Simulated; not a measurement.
# Os2Cd4, PBE with spin-orbit coupling: a self-consistent calculation at fixed positions

Program: an electronic-structure code (development build), plane waves with its own PAW datasets. The cell is a known structure type with other elements put in, at an estimated volume. It was generated, and needn't be a real material.

## Input

Lengths are in Å, energies in eV and positions fractional. Keys for the starting density, mixing and convergence are left out.

```yaml
crystal:
  lattice:
    - [5.920805, 0.0, 0.0]
    - [0.0, 5.920805, 0.0]
    - [0.0, 0.0, 4.188888]
  atoms:
    - { symbol: Os, position: [0.0, 0.0, 0.0], spin: 2, spin_axis: [0.0, 0.0, 1.0] }
    - { symbol: Os, position: [0.5, 0.5, 0.5], spin: 2, spin_axis: [0.0, 0.0, 1.0] }
    - { symbol: Cd, position: [0.3081, 0.3081, 0.0] }
    - { symbol: Cd, position: [0.1919, 0.8081, 0.5] }
    - { symbol: Cd, position: [0.6919, 0.6919, 0.0] }
    - { symbol: Cd, position: [0.8081, 0.1919, 0.5] }
kpoints:
  mp_grid: { grid: [3, 3, 4], shift: [0.5, 0.5, 0.0] }
magnetization:
  noncollinear: true
  spin_orbit: true
scf:
  occupations: { method: fermi_dirac }
hamiltonian:
  pseudopotentials: { kind: paw_fr }
  xc: pbe
basis:
  ecutwfc: 420
```

## Result

- Free energy: -55848.4709 eV per cell, -9308.0785 eV per atom (its zero depends on the PAW datasets)
- Energy extrapolated to zero smearing: -55848.3582 eV per cell
- Valence electrons: 112
- k-points at the start of the run: 9
- Spin: spinor wavefunctions
- Total spin moment of the cell: about (0.0, 0.0, 0.1) μB

Electrons near each atom are the smooth valence density's integral over a sphere (radii in Å: Os 1.40, Cd 1.40). The spheres may overlap, only waves up to 11 Å⁻¹ are summed, and the values aren't ionic charges. The spin moments are the program's own, under a smooth weight round each atom that overlaps its neighbours', so an atom can show some of a neighbour's spin and they needn't add up to the total.

| Atom | Electrons | Spin moment (x, y, z), μB |
|---|---|---|
| Os 1 | 14.80 | 0.00, 0.00, 0.04 |
| Os 2 | 14.80 | 0.00, 0.00, 0.04 |
| Cd 3 | 18.88 | 0.00, 0.00, 0.00 |
| Cd 4 | 18.88 | 0.00, 0.00, 0.00 |
| Cd 5 | 18.88 | 0.00, 0.00, 0.00 |
| Cd 6 | 18.88 | 0.00, 0.00, 0.00 |

Long-wave Fourier components of the smooth valence density, as its integral over the cell times exp(-iG·r), in electrons:

| h k l | d, Å | Re | Im |
|---|---|---|---|
| 1 1 0 | 4.187 | 31.8 | 0.00 |
| 1 -1 0 | 4.187 | 31.8 | 0.00 |
| 0 1 1 | 3.420 | -0.27 | 0.00 |
| 0 1 -1 | 3.420 | -0.27 | 0.00 |
| 1 0 1 | 3.420 | -0.27 | 0.00 |
| 1 0 -1 | 3.420 | -0.27 | 0.00 |
| 1 1 1 | 2.961 | -46.4 | 0.00 |
| 1 1 -1 | 2.961 | -46.4 | 0.00 |
| 1 -1 1 | 2.961 | 46.4 | 0.00 |
| 1 -1 -1 | 2.961 | 46.4 | 0.00 |
| 0 2 0 | 2.960 | -21.8 | 0.00 |
| 2 0 0 | 2.960 | -21.8 | 0.00 |
| 1 2 0 | 2.648 | 30.4 | 0.00 |
| 1 -2 0 | 2.648 | -30.4 | 0.00 |

This state isn't known to be the ground state.
